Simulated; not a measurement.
# Si2Ir2Nd, PBE: a self-consistent calculation at fixed positions

Program: an electronic-structure code (development build), plane waves with its own PAW datasets. The cell is a crystal's, with a point defect. It was generated, and needn't be a real material.

## Input

Lengths are in Å, energies in eV and positions fractional. Keys for the starting density, mixing and convergence are left out.

```yaml
crystal:
  lattice:
    - [-0.004554, 4.140864, -0.001259]
    - [4.079154, -0.004554, -0.019478]
    - [2.061263, 2.069703, -4.894351]
  atoms:
    - { symbol: Si, position: [0.366855, 0.363125, 0.257458] }
    - { symbol: Si, position: [0.597815, 0.62407, 0.751663] }
    - { symbol: Ir, position: [0.763496, 0.225654, 0.506484] }
    - { symbol: Ir, position: [0.232852, 0.743769, 0.514752] }
    - { symbol: Nd, position: [0.005319, 0.983008, 0.988473] }
kpoints:
  mp_grid: { grid: [5, 5, 4], shift: [0.5, 0.5, 0.0] }
magnetization:
  spin_polarized: false
scf:
  occupations: { method: fermi_dirac, width: 0.0983 }
  lower_state_search: "off"
hamiltonian:
  pseudopotentials: { kind: paw }
  xc: pbe
basis:
  ecutwfc: 420
```

## Result

- Free energy: -32476.5213 eV per cell, -6495.3043 eV per atom (its zero depends on the PAW datasets)
- Energy extrapolated to zero smearing: -32476.2512 eV per cell
- Valence electrons: 56
- k-points at the start of the run: 51
- Spin: not polarised

Electrons near each atom are the smooth valence density's integral over a sphere (radii in Å: Si 1.40, Ir 1.40, Nd 1.40). The spheres may overlap, only waves up to 11 Å⁻¹ are summed, and the values aren't ionic charges.

| Atom | Electrons |
|---|---|
| Si 1 | 4.06 |
| Si 2 | 4.21 |
| Ir 3 | 16.33 |
| Ir 4 | 16.33 |
| Nd 5 | 11.60 |

Long-wave Fourier components of the smooth valence density, as the integral over the cell of the density times exp(-iG·r), in electrons:

| h k l | d, Å | Re | Im |
|---|---|---|---|
| 0 0 1 | 4.884 | -17.3 | 2.58 |
| 1 0 1 | 3.813 | 4.39 | 0.22 |
| 1 0 0 | 3.812 | 8.08 | -0.57 |
| 0 1 1 | 3.777 | 3.65 | 1.42 |
| 0 1 0 | 3.751 | 7.24 | 0.94 |
| 1 -1 0 | 2.909 | -10.9 | 0.92 |
| 1 1 1 | 2.903 | -11.2 | 0.38 |
| 1 0 2 | 2.560 | 6.83 | 0.55 |
| 1 0 -1 | 2.559 | 3.96 | -0.58 |
| 0 1 2 | 2.557 | 7.68 | 1.20 |
| 0 1 -1 | 2.533 | 5.45 | 0.15 |
| 1 -1 -1 | 2.506 | 20.8 | -1.35 |
| 1 1 2 | 2.503 | 20.9 | 0.63 |
| 1 -1 1 | 2.492 | 20.5 | -2.77 |

This state isn't known to be the ground state. Spin polarisation was switched off, and a magnetic state may lie much lower.
